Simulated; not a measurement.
# Rh8Sr4, PBE: a self-consistent calculation at fixed positions

Program: an electronic-structure code (development build), plane waves with its own PAW datasets. The cell is a slab in vacuum. It was generated, and needn't be a real material.

## Input

Lengths are in Å, energies in eV and positions fractional. Keys for the starting density, mixing and convergence are left out.

```yaml
crystal:
  lattice:
    - [5.356468, 0.0, 0.0]
    - [0.03964, -5.494214, 0.0]
    - [0.0, 0.0, 15.916699]
  atoms:
    - { symbol: Rh, position: [0.697812, 0.566745, 0.026692] }
    - { symbol: Rh, position: [0.170693, 0.09144, 0.26575] }
    - { symbol: Rh, position: [0.924482, 0.79971, 0.147429] }
    - { symbol: Rh, position: [0.43121, 0.322781, 0.393492] }
    - { symbol: Rh, position: [0.935236, 0.311333, 0.146571] }
    - { symbol: Rh, position: [0.414224, 0.821803, 0.39131] }
    - { symbol: Rh, position: [0.193219, 0.562057, 0.033507] }
    - { symbol: Rh, position: [0.678756, 0.065521, 0.271827] }
    - { symbol: Sr, position: [0.430495, 0.550586, 0.208889] }
    - { symbol: Sr, position: [0.937688, 0.064502, 0.449472] }
    - { symbol: Sr, position: [0.426385, 0.067768, 0.090433] }
    - { symbol: Sr, position: [0.948505, 0.579077, 0.334581] }
kpoints:
  mp_grid: { grid: [4, 4, 1], shift: [0.5, 0.5, 0.0] }
magnetization:
  spin_polarized: false
scf:
  occupations: { method: fermi_dirac }
  lower_state_search: "off"
hamiltonian:
  pseudopotentials: { kind: paw }
  xc: pbe
basis:
  ecutwfc: 420
```

## Result

- Free energy: -65397.6082 eV per cell, -5449.8007 eV per atom (its zero depends on the PAW datasets)
- Energy extrapolated to zero smearing: -65397.3203 eV per cell
- Valence electrons: 176
- k-points at the start of the run: 8
- Spin: not polarised

Electrons near each atom are the smooth valence density's integral over a sphere (radii in Å: Rh 1.40, Sr 1.40). The spheres may overlap, only waves up to 11 Å⁻¹ are summed, and the values aren't ionic charges.

| Atom | Electrons |
|---|---|
| Rh 1 | 16.06 |
| Rh 2 | 16.27 |
| Rh 3 | 16.20 |
| Rh 4 | 16.12 |
| Rh 5 | 16.24 |
| Rh 6 | 16.14 |
| Rh 7 | 16.10 |
| Rh 8 | 16.22 |
| Sr 9 | 8.23 |
| Sr 10 | 8.10 |
| Sr 11 | 8.15 |
| Sr 12 | 8.20 |

Long-wave Fourier components of the smooth valence density, as its integral over the cell times exp(-iG·r), in electrons:

| h k l | d, Å | Re | Im |
|---|---|---|---|
| 0 0 1 | 15.917 | 19.6 | -113 |
| 0 0 2 | 7.958 | -4.44 | -3.14 |
| 0 1 0 | 5.494 | -2.45 | -1.96 |
| 1 0 0 | 5.356 | 1.93 | -2.11 |
| 0 0 3 | 5.306 | 17.2 | -33.5 |
| 0 1 1 | 5.194 | -37.0 | -0.88 |
| 0 1 -1 | 5.194 | -20.5 | 24.7 |
| 1 0 1 | 5.077 | 18.5 | 6.50 |
| 1 0 -1 | 5.077 | 20.1 | 14.3 |
| 0 1 2 | 4.521 | -26.3 | 27.5 |
| 0 1 -2 | 4.521 | -35.2 | 3.28 |
| 1 0 2 | 4.444 | 6.16 | -33.6 |
| 1 0 -2 | 4.444 | -22.1 | 26.9 |
| 0 0 4 | 3.979 | -6.22 | -3.77 |

This state isn't known to be the ground state.
